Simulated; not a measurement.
# Si2ThOs2, r2SCAN +U with spin-orbit coupling: a self-consistent calculation at fixed positions

Program: an electronic-structure code (development build), plane waves with its own PAW datasets. The cell is strained, with displaced atoms. It was generated, and needn't be a real material.

## Input

Lengths are in Å, energies in eV and positions fractional. Keys for the starting density, mixing and convergence are left out.

```yaml
crystal:
  lattice:
    - [-0.004403, 4.134444, 0.001735]
    - [4.1412, -0.004403, 0.001039]
    - [2.067182, 2.062989, -4.829923]
  atoms:
    - { symbol: Si, position: [0.378665, 0.410814, 0.252625] }
    - { symbol: Si, position: [0.597596, 0.621221, 0.754901] }
    - { symbol: Th, position: [0.036744, 0.98923, 0.967735] }
    - { symbol: Os, position: [0.77372, 0.247089, 0.49172], spin: 2, spin_axis: [0.36625, 0.3655, -0.85573] }
    - { symbol: Os, position: [0.290939, 0.79088, 0.450612], spin: 2, spin_axis: [0.36625, 0.3655, -0.85573] }
kpoints:
  mp_grid: { grid: [5, 5, 4], shift: [0.5, 0.0, 0.5] }
magnetization:
  noncollinear: true
  spin_orbit: true
scf:
  occupations: { method: fermi_dirac }
hamiltonian:
  pseudopotentials: { kind: paw_fr }
  xc: r2scan
  hubbard:
    projectors: all-electron-ortho-atomic
    sites: [{ species: Os, l: d, u_eff: 1.09 }]
basis:
  ecutwfc: 500
```

## Result

- Free energy: -37238.0820 eV per cell, -7447.6164 eV per atom (its zero depends on the PAW datasets)
- Energy extrapolated to zero smearing: -37238.0422 eV per cell
- Valence electrons: 52
- k-points at the start of the run: 100
- Spin: spinor wavefunctions, with every site's spin moment under 0.01 μB

Electrons near each atom are the smooth valence density's integral over a sphere (radii in Å: Si 1.40, Th 1.40, Os 1.40). The spheres may overlap, only waves up to 11 Å⁻¹ are summed, and the values aren't ionic charges.

| Atom | Electrons |
|---|---|
| Si 1 | 4.54 |
| Si 2 | 4.03 |
| Th 3 | 8.60 |
| Os 4 | 15.28 |
| Os 5 | 15.34 |

Eigenvalues of the Hubbard occupation matrices (spin and orbital together):

- Os 4 5d: 0.59 0.59 0.69 0.69 0.72 0.72 0.80 0.80 0.81 0.81
- Os 5 5d: 0.60 0.60 0.69 0.69 0.73 0.73 0.79 0.79 0.82 0.82

Long-wave Fourier components of the smooth valence density, as its integral over the cell times exp(-iG·r), in electrons:

| h k l | d, Å | Re | Im |
|---|---|---|---|
| 0 0 1 | 4.831 | -17.6 | -3.09 |
| 0 1 0 | 3.807 | 5.90 | 0.34 |
| 0 1 1 | 3.806 | 3.10 | 1.84 |
| 1 0 0 | 3.802 | 1.51 | -1.31 |
| 1 0 1 | 3.800 | 1.66 | -0.25 |
| 1 -1 0 | 2.929 | -12.3 | 0.85 |
| 1 1 1 | 2.923 | -12.1 | 2.58 |
| 0 1 -1 | 2.543 | -0.54 | 0.76 |
| 1 0 -1 | 2.542 | 5.60 | -2.03 |
| 0 1 2 | 2.542 | 1.40 | 0.58 |
| 1 0 2 | 2.540 | 6.45 | 0.94 |
| 1 -1 -1 | 2.505 | 16.3 | -5.02 |
| 1 -1 1 | 2.504 | 16.7 | 1.13 |
| 1 1 0 | 2.502 | 16.3 | -4.94 |

This state isn't known to be the ground state.
